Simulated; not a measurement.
# Ti4O6, r2SCAN: a self-consistent calculation at fixed positions

Program: an electronic-structure code (development build), plane waves with its own PAW datasets. The cell is strained, with displaced atoms. It was generated, and needn't be a real material.

## Input

Lengths are in Å, energies in eV and positions fractional. Keys for the starting density, mixing and convergence are left out.

```yaml
crystal:
  lattice:
    - [5.31029432, 0.06746179, 0.04154738]
    - [2.96186623, 4.53563918, 0.02243427]
    - [2.9578969, 1.62756146, 4.40586295]
  atoms:
    - { symbol: Ti, position: [0.06011351, 0.10348863, 0.11289035], spin: 1.0 }
    - { symbol: Ti, position: [0.4046076, 0.40832054, 0.39659587], spin: -1.0 }
    - { symbol: Ti, position: [0.88635702, 0.90529803, 0.89011503], spin: 1.0 }
    - { symbol: Ti, position: [0.60490267, 0.6141655, 0.60644815], spin: -1.0 }
    - { symbol: O, position: [0.71040745, 0.81707884, 0.24761777], spin: 0.0 }
    - { symbol: O, position: [0.24147416, 0.72020896, 0.79421558], spin: 0.0 }
    - { symbol: O, position: [0.79170382, 0.24337787, 0.69707042], spin: 0.0 }
    - { symbol: O, position: [0.29336578, 0.21449804, 0.74136448], spin: 0.0 }
    - { symbol: O, position: [0.77006558, 0.29940697, 0.19344568], spin: 0.0 }
    - { symbol: O, position: [0.22597475, 0.7577507, 0.2764306], spin: 0.0 }
kpoints:
  mp_grid: { grid: [4, 4, 4], shift: [0.5, 0.0, 0.5] }
magnetization:
  spin_polarized: true
scf:
  occupations: { method: fermi_dirac, width: 0.018 }
hamiltonian:
  pseudopotentials: { kind: paw }
  xc: r2scan
basis:
  ecutwfc: 500
```

## Result

- Free energy: -13409.7044 eV per cell, -1340.9704 eV per atom (its zero depends on the PAW datasets)
- Energy extrapolated to zero smearing: -13409.7040 eV per cell
- Valence electrons: 84
- k-points at the start of the run: 32
- Spin: collinear
- Total spin moment of the cell: about 0.0 μB

Electrons near each atom are the smooth valence density's integral over a sphere (radii in Å: Ti 1.40, O 0.95). The spheres may overlap, only waves up to 11 Å⁻¹ are summed, and the values aren't ionic charges. The spin moments are the program's own, from other spheres that don't overlap.

| Atom | Electrons | Spin moment, μB |
|---|---|---|
| Ti 1 | 16.48 | 0.05 |
| Ti 2 | 15.44 | -0.08 |
| Ti 3 | 15.83 | -0.05 |
| Ti 4 | 14.84 | 0.09 |
| O 5 | 6.21 | 0.00 |
| O 6 | 6.46 | 0.00 |
| O 7 | 6.42 | 0.00 |
| O 8 | 6.17 | 0.00 |
| O 9 | 7.09 | 0.00 |
| O 10 | 6.49 | 0.00 |

Long-wave Fourier components of the smooth valence density, as its integral over the cell times exp(-iG·r), in electrons:

| h k l | d, Å | Re | Im |
|---|---|---|---|
| 1 1 1 | 4.529 | 0.84 | -1.54 |
| 0 0 1 | 4.383 | 0.02 | -0.02 |
| 0 1 0 | 4.228 | 1.58 | 0.50 |
| 1 0 0 | 4.137 | 1.03 | 2.77 |
| 0 1 1 | 3.747 | 17.9 | -0.10 |
| 1 1 0 | 3.737 | 20.9 | 0.03 |
| 1 0 1 | 3.718 | 19.7 | 0.62 |
| 1 1 2 | 2.774 | -30.8 | -1.11 |
| 1 2 1 | 2.701 | -29.1 | 3.41 |
| 2 1 1 | 2.643 | -28.5 | -1.19 |
| 0 1 -1 | 2.628 | 17.7 | -0.01 |
| 1 0 -1 | 2.594 | 18.0 | 1.90 |
| 1 -1 0 | 2.523 | 16.4 | 3.79 |
| 1 2 2 | 2.347 | -0.36 | -4.00 |

This state isn't known to be the ground state.
